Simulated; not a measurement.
# Tm2Se2, r2SCAN: a self-consistent calculation at fixed positions

Program: an electronic-structure code (development build), plane waves with its own PAW datasets. The cell is a known structure type with other elements put in, at an estimated volume. It was generated, and needn't be a real material.

## Input

Lengths are in Å, energies in eV and positions fractional. Keys for the starting density, mixing and convergence are left out.

```yaml
crystal:
  lattice:
    - [5.92409643, 2.96204822, 2.96204822]
    - [2.96204822, 5.92409643, 2.96204822]
    - [2.96204822, 2.96204822, 5.92409643]
  atoms:
    - { symbol: Tm, position: [0.0, 0.0, 0.0], spin: 1.0 }
    - { symbol: Tm, position: [0.5, 0.5, 0.5], spin: 1.0 }
    - { symbol: Se, position: [0.25, 0.25, 0.25] }
    - { symbol: Se, position: [0.75, 0.75, 0.75] }
kpoints:
  mp_grid: { grid: [5, 5, 5], shift: [0.0, 0.0, 0.0] }
magnetization:
  spin_polarized: true
scf:
  occupations: { method: gaussian, width: 0.0514 }
hamiltonian:
  pseudopotentials: { kind: paw }
  xc: r2scan
basis:
  ecutwfc: 500
```

## Result

- Free energy: -36810.7134 eV per cell, -9202.6784 eV per atom (its zero depends on the PAW datasets)
- Energy extrapolated to zero smearing: -36810.7091 eV per cell
- Valence electrons: 78
- k-points at the start of the run: 19
- Spin: collinear
- Total spin moment of the cell: about 2.3 μB

Electrons near each atom are the smooth valence density's integral over a sphere (radii in Å: Tm 1.40, Se 1.40). The spheres may overlap, only waves up to 11 Å⁻¹ are summed, and the values aren't ionic charges. The spin moments are the program's own, from other spheres that don't overlap.

| Atom | Electrons | Spin moment, μB |
|---|---|---|
| Tm 1 | 20.84 | 1.21 |
| Tm 2 | 20.84 | 1.21 |
| Se 3 | 15.18 | -0.01 |
| Se 4 | 15.18 | -0.01 |

Long-wave Fourier components of the smooth valence density, as its integral over the cell times exp(-iG·r), in electrons:

| h k l | d, Å | Re | Im |
|---|---|---|---|
| 2 2 2 | 3.420 | 10.1 | 0.00 |
| 0 1 1 | 3.420 | 10.1 | 0.00 |
| 1 0 1 | 3.420 | 10.1 | 0.00 |
| 1 1 0 | 3.420 | 10.1 | 0.00 |
| 1 1 2 | 2.962 | 53.1 | 0.00 |
| 1 2 1 | 2.962 | 53.1 | 0.00 |
| 2 1 1 | 2.962 | 53.1 | 0.00 |
| 3 2 3 | 2.095 | 40.7 | 0.00 |
| 2 3 3 | 2.095 | 40.7 | 0.00 |
| 3 3 2 | 2.095 | 40.7 | 0.00 |
| 0 1 -1 | 2.095 | 40.7 | 0.00 |
| 1 0 -1 | 2.095 | 40.7 | 0.00 |
| 1 -1 0 | 2.095 | 40.7 | 0.00 |
| 3 4 3 | 1.786 | 7.14 | 0.00 |

This state isn't known to be the ground state. An open f shell has many self-consistent states, and a run often ends in a higher one.
